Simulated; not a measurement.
# V4Ti4O12, PBE +U: a self-consistent calculation at fixed positions

Program: an electronic-structure code (development build), plane waves with its own PAW datasets. The cell is a known structure type with other elements put in, at an estimated volume. It was generated, and needn't be a real material.

## Input

Lengths are in Å, energies in eV and positions fractional. Keys for the starting density, mixing and convergence are left out.

```yaml
crystal:
  lattice:
    - [3.06758836, -1.25036099, 8.37261431]
    - [2.36901401, -1.6190658, -4.18630716]
    - [-3.06758836, -4.48849259, 0.0]
  atoms:
    - { symbol: V, position: [0.3617, 0.3617, 0.2766], spin: -2.0 }
    - { symbol: V, position: [0.8617, 0.3617, 0.7766], spin: -2.0 }
    - { symbol: V, position: [0.1383, 0.6383, 0.2234], spin: -2.0 }
    - { symbol: V, position: [0.6383, 0.6383, 0.7234], spin: -2.0 }
    - { symbol: Ti, position: [0.1512, 0.1512, 0.6976], spin: 1.0 }
    - { symbol: Ti, position: [0.6512, 0.1512, 0.1976], spin: 1.0 }
    - { symbol: Ti, position: [0.3488, 0.8488, 0.8024], spin: 1.0 }
    - { symbol: Ti, position: [0.8488, 0.8488, 0.3024], spin: 1.0 }
    - { symbol: O, position: [0.392, 0.557, 0.648] }
    - { symbol: O, position: [0.892, 0.557, 0.148] }
    - { symbol: O, position: [0.0935, 0.227, 0.3495] }
    - { symbol: O, position: [0.5935, 0.227, 0.8495] }
    - { symbol: O, position: [0.2585, 0.96, 0.5145] }
    - { symbol: O, position: [0.7585, 0.96, 0.0145] }
    - { symbol: O, position: [0.108, 0.443, 0.852] }
    - { symbol: O, position: [0.608, 0.443, 0.352] }
    - { symbol: O, position: [0.4065, 0.773, 0.1505] }
    - { symbol: O, position: [0.9065, 0.773, 0.6505] }
    - { symbol: O, position: [0.2415, 0.04, 0.9855] }
    - { symbol: O, position: [0.7415, 0.04, 0.4855] }
kpoints:
  mp_grid: { grid: [3, 4, 4], shift: [0.5, 0.5, 0.5] }
magnetization:
  spin_polarized: true
scf:
  occupations: { method: fermi_dirac }
hamiltonian:
  pseudopotentials: { kind: paw }
  xc: pbe
  hubbard:
    projectors: all-electron-ortho-atomic
    sites:
      - { species: Ti, l: d, u_eff: 1.11 }
      - { species: V, l: d, u_eff: 3.09 }
basis:
  ecutwfc: 420
```

## Result

- Free energy: -28468.1560 eV per cell, -1423.4078 eV per atom (its zero depends on the PAW datasets)
- Energy extrapolated to zero smearing: -28468.1505 eV per cell
- Valence electrons: 172
- k-points at the start of the run: 24 (the crystal's symmetry wasn't imposed)
- Spin: collinear
- Total spin moment of the cell: about 0.0 μB

Electrons near each atom are the smooth valence density's integral over a sphere (radii in Å: V 1.40, Ti 1.40, O 0.95). The spheres may overlap, only waves up to 11 Å⁻¹ are summed, and the values aren't ionic charges. The spin moments are the program's own, from other spheres that don't overlap.

| Atom | Electrons | Spin moment, μB |
|---|---|---|
| V 1 | 12.52 | -2.01 |
| V 2 | 12.52 | -2.01 |
| V 3 | 12.52 | 2.01 |
| V 4 | 12.52 | 2.01 |
| Ti 5 | 11.93 | -0.01 |
| Ti 6 | 11.93 | -0.01 |
| Ti 7 | 11.93 | 0.01 |
| Ti 8 | 11.93 | 0.01 |
| O 9 | 5.80 | -0.01 |
| O 10 | 5.80 | -0.01 |
| O 11 | 5.80 | -0.01 |
| O 12 | 5.80 | -0.01 |
| O 13 | 5.80 | -0.01 |
| O 14 | 5.80 | -0.01 |
| O 15 | 5.80 | 0.01 |
| O 16 | 5.80 | 0.01 |
| O 17 | 5.80 | 0.01 |
| O 18 | 5.80 | 0.01 |
| O 19 | 5.80 | 0.01 |
| O 20 | 5.80 | 0.01 |

Long-wave Fourier components of the smooth valence density, as its integral over the cell times exp(-iG·r), in electrons:

| h k l | d, Å | Re | Im |
|---|---|---|---|
| 1 0 -1 | 4.579 | -1.93 | 0.00 |
| 1 0 1 | 4.186 | -1.69 | 0.00 |
| 0 1 0 | 4.186 | -1.69 | 0.00 |
| 2 -1 0 | 4.186 | -1.69 | 0.00 |
| 1 -1 -1 | 3.702 | -24.9 | 0.00 |
| 2 0 0 | 3.702 | -24.9 | 0.00 |
| 1 -1 1 | 3.702 | -24.9 | 0.00 |
| 0 0 2 | 2.706 | -43.6 | 0.00 |
| 1 1 -1 | 2.706 | -43.6 | 0.00 |
| 3 -1 -1 | 2.706 | -43.6 | 0.00 |
| 1 1 1 | 2.538 | 32.0 | 0.00 |
| 3 -1 1 | 2.538 | 32.0 | 0.00 |
| 2 -2 0 | 2.538 | 32.0 | 0.00 |
| 2 -1 -2 | 2.330 | 8.57 | 0.00 |

This state isn't known to be the ground state.
